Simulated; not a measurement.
# Ti2Sb2Ho, PBE: a self-consistent calculation at fixed positions

Program: an electronic-structure code (development build), plane waves with its own PAW datasets. The cell is a known structure type with other elements put in, at an estimated volume. It was generated, and needn't be a real material.

## Input

Lengths are in Å, energies in eV and positions fractional. Keys for the starting density, mixing and convergence are left out.

```yaml
crystal:
  lattice:
    - [4.5689847, 0.0, 0.0]
    - [-2.28449185, 3.95685772, 0.0]
    - [0.0, 0.0, 7.51668477]
  atoms:
    - { symbol: Ti, position: [0.3333, 0.6667, 0.6308], spin: 1.0 }
    - { symbol: Ti, position: [0.6667, 0.3333, 0.3692], spin: 1.0 }
    - { symbol: Sb, position: [0.6667, 0.3333, 0.7471] }
    - { symbol: Sb, position: [0.3333, 0.6667, 0.2529] }
    - { symbol: Ho, position: [0.0, 0.0, 0.0], spin: 4.0 }
kpoints:
  mp_grid: { grid: [5, 5, 3], shift: [0.0, 0.0, 0.0] }
magnetization:
  spin_polarized: true
scf:
  occupations: { method: fermi_dirac }
hamiltonian:
  pseudopotentials: { kind: paw }
  xc: pbe
basis:
  ecutwfc: 420
```

## Result

- Free energy: -29289.9661 eV per cell, -5857.9932 eV per atom (its zero depends on the PAW datasets)
- Energy extrapolated to zero smearing: -29289.8204 eV per cell
- Valence electrons: 75
- k-points at the start of the run: 38 (the crystal's symmetry wasn't imposed)
- Spin: collinear
- Total spin moment of the cell: about 4.7 μB

Electrons near each atom are the smooth valence density's integral over a sphere (radii in Å: Ti 1.40, Sb 1.40, Ho 1.40). The spheres may overlap, only waves up to 11 Å⁻¹ are summed, and the values aren't ionic charges. The spin moments are the program's own, from other spheres that don't overlap.

| Atom | Electrons | Spin moment, μB |
|---|---|---|
| Ti 1 | 10.71 | 0.43 |
| Ti 2 | 10.71 | 0.43 |
| Sb 3 | 13.33 | -0.02 |
| Sb 4 | 13.33 | -0.02 |
| Ho 5 | 18.79 | 3.49 |

Long-wave Fourier components of the smooth valence density, as its integral over the cell times exp(-iG·r), in electrons:

| h k l | d, Å | Re | Im |
|---|---|---|---|
| 0 0 1 | 7.517 | 3.83 | 0.00 |
| 0 1 0 | 3.957 | -3.77 | 0.00 |
| 1 0 0 | 3.957 | -3.77 | 0.00 |
| 1 -1 0 | 3.957 | -3.79 | 0.00 |
| 0 0 2 | 3.758 | -6.74 | 0.00 |
| 0 1 1 | 3.501 | 27.6 | 0.00 |
| 0 1 -1 | 3.501 | 13.4 | 0.00 |
| 1 0 1 | 3.501 | 13.4 | 0.00 |
| 1 0 -1 | 3.501 | 27.6 | 0.00 |
| 1 -1 1 | 3.501 | 27.6 | 0.00 |
| 1 -1 -1 | 3.501 | 13.5 | 0.00 |
| 0 1 2 | 2.725 | 32.3 | 0.00 |
| 0 1 -2 | 2.725 | 10.3 | 0.00 |
| 1 0 2 | 2.725 | 10.3 | 0.00 |

This state isn't known to be the ground state. An open f shell has many self-consistent states, and a run often ends in a higher one.
